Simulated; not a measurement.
# Cu2Ag2S2, r2SCAN +U with spin-orbit coupling: a self-consistent calculation at fixed positions

Program: an electronic-structure code (development build), plane waves with its own PAW datasets. The cell is a known structure type with other elements put in, at an estimated volume. It was generated, and needn't be a real material.

## Input

Lengths are in Å, energies in eV and positions fractional. Keys for the starting density, mixing and convergence are left out.

```yaml
crystal:
  lattice:
    - [3.935289, 0.0, 0.0]
    - [0.0, 3.901736, 0.0]
    - [0.0, 0.0, 6.049128]
  atoms:
    - { symbol: Cu, position: [0.25, 0.75, 0.105] }
    - { symbol: Cu, position: [0.75, 0.25, 0.895] }
    - { symbol: Ag, position: [0.25, 0.25, 0.449] }
    - { symbol: Ag, position: [0.75, 0.75, 0.551] }
    - { symbol: S, position: [0.25, 0.25, 0.873] }
    - { symbol: S, position: [0.75, 0.75, 0.127] }
kpoints:
  mp_grid: { grid: [5, 5, 3], shift: [0.0, 0.5, 0.0] }
magnetization:
  noncollinear: true
  spin_orbit: true
scf:
  occupations: { method: fermi_dirac }
hamiltonian:
  pseudopotentials: { kind: paw_fr }
  xc: r2scan
  hubbard:
    projectors: all-electron-ortho-atomic
    sites: [{ species: Cu, l: d, u_eff: 5.14 }]
basis:
  ecutwfc: 500
```

## Result

- Free energy: -30259.0404 eV per cell, -5043.1734 eV per atom (its zero depends on the PAW datasets)
- Energy extrapolated to zero smearing: -30259.0224 eV per cell
- Valence electrons: 88
- k-points at the start of the run: 18
- Spin: spinor wavefunctions, with every site's spin moment under 0.01 μB

Electrons near each atom are the smooth valence density's integral over a sphere (radii in Å: Cu 1.40, Ag 1.40, S 1.32). The spheres may overlap, only waves up to 11 Å⁻¹ are summed, and the values aren't ionic charges.

| Atom | Electrons |
|---|---|
| Cu 1 | 19.59 |
| Cu 2 | 19.59 |
| Ag 3 | 17.98 |
| Ag 4 | 17.98 |
| S 5 | 6.02 |
| S 6 | 6.02 |

Eigenvalues of the Hubbard occupation matrices (spin and orbital together):

- Cu 1 3d: 0.93 0.93 0.99 0.99 0.99 0.99 0.99 0.99 0.99 0.99
- Cu 2 3d: 0.93 0.93 0.99 0.99 0.99 0.99 0.99 0.99 0.99 0.99

Long-wave Fourier components of the smooth valence density, as the integral over the cell of the density times exp(-iG·r), in electrons:

| h k l | d, Å | Re | Im |
|---|---|---|---|
| 0 0 1 | 6.049 | 2.51 | 0.00 |
| 1 0 1 | 3.299 | -22.7 | 0.00 |
| 1 0 -1 | 3.299 | 22.7 | 0.00 |
| 0 1 1 | 3.279 | 14.5 | 0.00 |
| 0 1 -1 | 3.279 | -14.5 | 0.00 |
| 0 0 2 | 3.025 | 27.5 | 0.00 |
| 1 1 0 | 2.771 | -0.14 | 0.00 |
| 1 -1 0 | 2.771 | 0.14 | 0.00 |
| 1 1 1 | 2.519 | 39.3 | 0.00 |
| 1 1 -1 | 2.519 | 39.3 | 0.00 |
| 1 -1 1 | 2.519 | -39.3 | 0.00 |
| 1 -1 -1 | 2.519 | -39.3 | 0.00 |
| 1 0 2 | 2.398 | -9.46 | 0.00 |
| 1 0 -2 | 2.398 | 9.46 | 0.00 |

This state isn't known to be the ground state.
